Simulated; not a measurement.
# AgLa, a composed functional: a self-consistent calculation at fixed positions

Program: an electronic-structure code (development build), plane waves with its own PAW datasets. The cell is a known structure type with other elements put in, at an estimated volume, with no exact symmetry. It was generated, and needn't be a real material.

## Input

Lengths are in Å, energies in eV and positions fractional. Keys for the starting density, mixing and convergence are left out.

```yaml
crystal:
  lattice:
    - [3.80649152, -0.04068332, -0.00043992]
    - [-0.04068332, 3.8680798, -0.01932225]
    - [-0.00043992, -0.01932225, 3.93618199]
  atoms:
    - { symbol: Ag, position: [0.994892, 0.006127, 0.992883] }
    - { symbol: La, position: [0.49799, 0.494112, 0.495946] }
kpoints:
  mp_grid: { grid: [5, 5, 5], shift: [0.0, 0.0, 0.0] }
magnetization:
  spin_polarized: false
scf:
  occupations: { method: cold, width: 0.2913 }
  lower_state_search: "off"
hamiltonian:
  pseudopotentials: { kind: paw }
  xc: { exchange: r2scan, correlation: pbe }
basis:
  ecutwfc: 500
```

## Result

- Free energy: -13867.8584 eV per cell, -6933.9292 eV per atom (its zero depends on the PAW datasets)
- Energy extrapolated to zero smearing: -13867.8573 eV per cell
- Valence electrons: 30
- k-points at the start of the run: 63
- Spin: not polarised

Electrons near each atom are the smooth valence density's integral over a sphere (radii in Å: Ag 1.40, La 1.40). The spheres may overlap, only waves up to 11 Å⁻¹ are summed, and the values aren't ionic charges.

| Atom | Electrons |
|---|---|
| Ag 1 | 18.07 |
| La 2 | 8.13 |

Long-wave Fourier components of the smooth valence density, as its integral over the cell times exp(-iG·r), in electrons:

| h k l | d, Å | Re | Im |
|---|---|---|---|
| 0 0 1 | 3.936 | 9.14 | 0.52 |
| 0 1 0 | 3.867 | 9.15 | -0.78 |
| 1 0 0 | 3.806 | 9.15 | 0.40 |
| 0 1 -1 | 2.772 | 15.2 | -0.95 |
| 0 1 1 | 2.745 | 15.1 | 0.28 |
| 1 -1 0 | 2.742 | 15.0 | 0.75 |
| 1 0 -1 | 2.736 | 15.0 | -0.19 |
| 1 0 1 | 2.736 | 15.0 | 1.03 |
| 1 1 0 | 2.684 | 14.7 | 0.08 |
| 1 -1 1 | 2.257 | 7.33 | 1.11 |
| 1 -1 -1 | 2.243 | 7.37 | 0.36 |
| 1 1 -1 | 2.225 | 7.32 | -0.54 |
| 1 1 1 | 2.210 | 7.30 | 0.20 |
| 0 0 2 | 1.968 | 9.41 | 0.80 |

This state isn't known to be the ground state.
